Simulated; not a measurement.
# Pb3Th, r2SCANh: a self-consistent calculation at fixed positions

Program: an electronic-structure code (development build), plane waves with its own PAW datasets. The cell is a known structure type with other elements put in, at an estimated volume. It was generated, and needn't be a real material.

## Input

Lengths are in Å, energies in eV and positions fractional. Keys for the starting density, mixing and convergence are left out.

```yaml
crystal:
  lattice:
    - [4.896755, 0.0, 0.0]
    - [0.0, 4.896755, 0.0]
    - [0.0, 0.0, 4.896755]
  atoms:
    - { symbol: Pb, position: [0.0, 0.5, 0.5] }
    - { symbol: Pb, position: [0.5, 0.0, 0.5] }
    - { symbol: Pb, position: [0.5, 0.5, 0.0] }
    - { symbol: Th, position: [0.0, 0.0, 0.0] }
kpoints:
  mp_grid: { grid: [2, 2, 2], shift: [0, 0, 0] }
magnetization:
  spin_polarized: false
scf:
  occupations: { method: fermi_dirac }
hamiltonian:
  pseudopotentials: { kind: paw }
  xc: r2scanh
basis:
  ecutwfc: 500
```

## Result

The hybrid ran on the mesh above. Its free energy and density were then corrected to a 4×4×4 mesh, by adding the change that an r2SCAN run showed between the two meshes.

- Free energy: -49003.8854 eV per cell, -12250.9713 eV per atom (its zero depends on the PAW datasets)
- Valence electrons: 54
- k-points at the start of the run: 4
- Spin: not polarised

Electrons near each atom are the smooth valence density's integral over a sphere (radii in Å: Pb 1.40, Th 1.40). The spheres may overlap, only waves up to 11 Å⁻¹ are summed, and the values aren't ionic charges.

| Atom | Electrons |
|---|---|
| Pb 1 | 12.10 |
| Pb 2 | 12.10 |
| Pb 3 | 12.10 |
| Th 4 | 8.42 |

Long-wave Fourier components of the smooth valence density, as its integral over the cell times exp(-iG·r), in electrons:

| h k l | d, Å | Re | Im |
|---|---|---|---|
| 0 0 1 | 4.897 | -3.33 | 0.00 |
| 0 1 0 | 4.897 | -3.33 | 0.00 |
| 1 0 0 | 4.897 | -3.33 | 0.00 |
| 0 1 1 | 3.462 | -3.88 | 0.00 |
| 0 1 -1 | 3.462 | -3.88 | 0.00 |
| 1 0 1 | 3.462 | -3.88 | 0.00 |
| 1 0 -1 | 3.462 | -3.88 | 0.00 |
| 1 1 0 | 3.462 | -3.88 | 0.00 |
| 1 -1 0 | 3.462 | -3.88 | 0.00 |
| 1 1 1 | 2.827 | 24.3 | 0.00 |
| 1 1 -1 | 2.827 | 24.3 | 0.00 |
| 1 -1 1 | 2.827 | 24.3 | 0.00 |
| 1 -1 -1 | 2.827 | 24.3 | 0.00 |
| 0 0 2 | 2.448 | 19.7 | 0.00 |

This state isn't known to be the ground state.
